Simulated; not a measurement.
# Ni2Se4S, RPBE: a self-consistent calculation at fixed positions

Program: an electronic-structure code (development build), plane waves with its own PAW datasets. The cell is a crystal's, with a point defect. It was generated, and needn't be a real material.

## Input

Lengths are in Å, energies in eV and positions fractional. Keys for the starting density, mixing and convergence are left out.

```yaml
crystal:
  lattice:
    - [-3.283705, 3.21263, 2.813786]
    - [3.227415, -3.256902, 2.799752]
    - [3.289303, 3.2625, -2.865483]
  atoms:
    - { symbol: Ni, position: [0.244705, 0.284219, 0.972881] }
    - { symbol: Ni, position: [0.791101, 0.737972, 0.9906] }
    - { symbol: Se, position: [0.641473, 0.140795, 0.796601] }
    - { symbol: Se, position: [0.169445, 0.298681, 0.519822] }
    - { symbol: Se, position: [0.342915, 0.832791, 0.19821] }
    - { symbol: Se, position: [0.857538, 0.623863, 0.477911] }
    - { symbol: S, position: [0.936605, 0.445615, 0.68375] }
kpoints:
  mp_grid: { grid: [4, 4, 4], shift: [0.0, 0.0, 0.0] }
magnetization:
  spin_polarized: false
scf:
  occupations: { method: fermi_dirac }
  lower_state_search: "off"
hamiltonian:
  pseudopotentials: { kind: paw }
  xc: rpbe
basis:
  ecutwfc: 420
```

## Result

- Free energy: -34486.8730 eV per cell, -4926.6961 eV per atom (its zero depends on the PAW datasets)
- Energy extrapolated to zero smearing: -34486.7800 eV per cell
- Valence electrons: 106
- k-points at the start of the run: 36
- Spin: not polarised

Electrons near each atom are the smooth valence density's integral over a sphere (radii in Å: Ni 1.38, Se 1.40, S 1.32). The spheres may overlap, only waves up to 11 Å⁻¹ are summed, and the values aren't ionic charges.

| Atom | Electrons |
|---|---|
| Ni 1 | 17.39 |
| Ni 2 | 17.30 |
| Se 3 | 15.17 |
| Se 4 | 15.33 |
| Se 5 | 15.00 |
| Se 6 | 15.82 |
| S 7 | 7.08 |

Long-wave Fourier components of the smooth valence density, as its integral over the cell times exp(-iG·r), in electrons:

| h k l | d, Å | Re | Im |
|---|---|---|---|
| 0 0 1 | 4.596 | 11.4 | 7.25 |
| 1 -1 0 | 4.589 | 10.1 | -4.18 |
| 1 0 -1 | 4.295 | 0.80 | -2.48 |
| 0 1 -1 | 4.274 | -11.4 | 6.38 |
| 0 1 0 | 4.211 | -6.62 | -2.89 |
| 1 0 0 | 4.208 | 7.12 | -1.04 |
| 1 -1 -1 | 3.258 | 14.2 | 0.84 |
| 1 -1 1 | 3.237 | 9.96 | 3.43 |
| 1 1 -1 | 2.806 | 14.9 | 15.4 |
| 1 0 -2 | 2.612 | 32.5 | -0.58 |
| 0 1 -2 | 2.602 | -28.4 | -1.13 |
| 2 -1 -1 | 2.594 | -19.2 | 7.13 |
| 1 -2 1 | 2.580 | 16.7 | -11.5 |
| 1 -2 0 | 2.571 | -35.5 | 10.9 |

This state isn't known to be the ground state.
